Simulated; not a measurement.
# Ba2Zn2P2F2, BLYP: a self-consistent calculation at fixed positions

Program: an electronic-structure code (development build), plane waves with its own PAW datasets. The cell is strained, with displaced atoms. It was generated, and needn't be a real material.

## Input

Lengths are in Å, energies in eV and positions fractional. Keys for the starting density, mixing and convergence are left out.

```yaml
crystal:
  lattice:
    - [4.133643, -0.135251, 0.126707]
    - [-0.135251, 4.119235, -0.080701]
    - [0.288311, -0.183629, 9.197764]
  atoms:
    - { symbol: Ba, position: [0.24147, 0.237746, 0.332055] }
    - { symbol: Ba, position: [0.739786, 0.758078, 0.6609] }
    - { symbol: Zn, position: [0.239991, 0.75665, 0.007451] }
    - { symbol: Zn, position: [0.738954, 0.223828, 0.007158] }
    - { symbol: P, position: [0.745639, 0.775334, 0.152588] }
    - { symbol: P, position: [0.242288, 0.237794, 0.869685] }
    - { symbol: F, position: [0.290419, 0.756043, 0.498199] }
    - { symbol: F, position: [0.737017, 0.222789, 0.494844] }
kpoints:
  mp_grid: { grid: [5, 5, 2], shift: [0.0, 0.0, 0.5] }
magnetization:
  spin_polarized: false
scf:
  occupations: { method: fermi_dirac }
  lower_state_search: "off"
hamiltonian:
  pseudopotentials: { kind: paw }
  xc: blyp
basis:
  ecutwfc: 420
```

## Result

- Free energy: -21743.6940 eV per cell, -2717.9618 eV per atom (its zero depends on the PAW datasets)
- Energy extrapolated to zero smearing: -21743.6904 eV per cell
- Valence electrons: 68
- k-points at the start of the run: 25
- Spin: not polarised

Electrons near each atom are the smooth valence density's integral over a sphere (radii in Å: Ba 1.40, Zn 1.40, P 1.39, F 0.96). The spheres may overlap, only waves up to 11 Å⁻¹ are summed, and the values aren't ionic charges.

| Atom | Electrons |
|---|---|
| Ba 1 | 7.43 |
| Ba 2 | 7.41 |
| Zn 3 | 11.50 |
| Zn 4 | 11.51 |
| P 5 | 4.71 |
| P 6 | 4.68 |
| F 7 | 6.74 |
| F 8 | 6.75 |

Long-wave Fourier components of the smooth valence density, as its integral over the cell times exp(-iG·r), in electrons:

| h k l | d, Å | Re | Im |
|---|---|---|---|
| 0 0 1 | 9.180 | 5.99 | -1.97 |
| 0 0 2 | 4.590 | 25.7 | -1.32 |
| 1 0 0 | 4.121 | -2.18 | 0.17 |
| 0 1 0 | 4.111 | 4.75 | 0.18 |
| 1 0 1 | 3.847 | -1.90 | -0.97 |
| 0 1 -1 | 3.804 | 4.94 | -0.01 |
| 0 1 1 | 3.701 | -3.33 | -0.91 |
| 1 0 -1 | 3.678 | 5.83 | -0.36 |
| 1 0 2 | 3.162 | 8.51 | 0.36 |
| 0 1 -2 | 3.119 | -8.12 | 0.11 |
| 0 0 3 | 3.060 | 9.50 | -1.89 |
| 0 1 2 | 3.008 | 12.5 | -0.20 |
| 1 -1 0 | 3.008 | -17.0 | 2.23 |
| 1 0 -2 | 2.979 | -11.1 | -0.50 |

This state isn't known to be the ground state.
